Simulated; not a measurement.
# Pd2Si2Y, r2SCAN: a self-consistent calculation at fixed positions

Program: an electronic-structure code (development build), plane waves with its own PAW datasets. The cell is a known structure type with other elements put in, at an estimated volume. It was generated, and needn't be a real material.

## Input

Lengths are in Å, energies in eV and positions fractional. Keys for the starting density, mixing and convergence are left out.

```yaml
crystal:
  lattice:
    - [0.0, 4.22684351, 0.0]
    - [4.22684351, 0.0, 0.0]
    - [2.11342125, 2.11342125, -5.09151713]
  atoms:
    - { symbol: Pd, position: [0.75, 0.25, 0.5] }
    - { symbol: Pd, position: [0.25, 0.75, 0.5] }
    - { symbol: Si, position: [0.3887, 0.3887, 0.2226] }
    - { symbol: Si, position: [0.6113, 0.6113, 0.7774] }
    - { symbol: "Y", position: [0.0, 0.0, 0.0] }
kpoints:
  mp_grid: { grid: [5, 5, 4], shift: [0.0, 0.0, 0.0] }
magnetization:
  spin_polarized: false
scf:
  occupations: { method: fermi_dirac, width: 0.0163 }
  lower_state_search: "off"
hamiltonian:
  pseudopotentials: { kind: paw }
  xc: r2scan
basis:
  ecutwfc: 500
```

## Result

- Free energy: -19114.0300 eV per cell, -3822.8060 eV per atom (its zero depends on the PAW datasets)
- Energy extrapolated to zero smearing: -19114.0288 eV per cell
- Valence electrons: 55
- k-points at the start of the run: 33
- Spin: not polarised

Electrons near each atom are the smooth valence density's integral over a sphere (radii in Å: Pd 1.40, Si 1.40, Y 1.40). The spheres may overlap, only waves up to 11 Å⁻¹ are summed, and the values aren't ionic charges.

| Atom | Electrons |
|---|---|
| Pd 1 | 17.42 |
| Pd 2 | 17.42 |
| Si 3 | 3.57 |
| Si 4 | 3.57 |
| Y 5 | 8.73 |

Long-wave Fourier components of the smooth valence density, as its integral over the cell times exp(-iG·r), in electrons:

| h k l | d, Å | Re | Im |
|---|---|---|---|
| 0 0 1 | 5.091 | -21.7 | 0.00 |
| 0 1 0 | 3.904 | 3.79 | 0.00 |
| 0 1 1 | 3.904 | 3.78 | 0.00 |
| 1 0 0 | 3.904 | 3.79 | 0.00 |
| 1 0 1 | 3.904 | 3.78 | 0.00 |
| 1 1 1 | 2.989 | -16.0 | 0.00 |
| 1 -1 0 | 2.989 | -16.0 | 0.00 |
| 0 1 -1 | 2.647 | 5.04 | 0.00 |
| 1 0 -1 | 2.647 | 5.04 | 0.00 |
| 0 1 2 | 2.647 | 5.03 | 0.00 |
| 1 0 2 | 2.647 | 5.03 | 0.00 |
| 1 1 0 | 2.578 | 24.8 | 0.00 |
| 1 -1 1 | 2.578 | 24.8 | 0.00 |
| 1 -1 -1 | 2.578 | 24.8 | 0.00 |

This state isn't known to be the ground state.
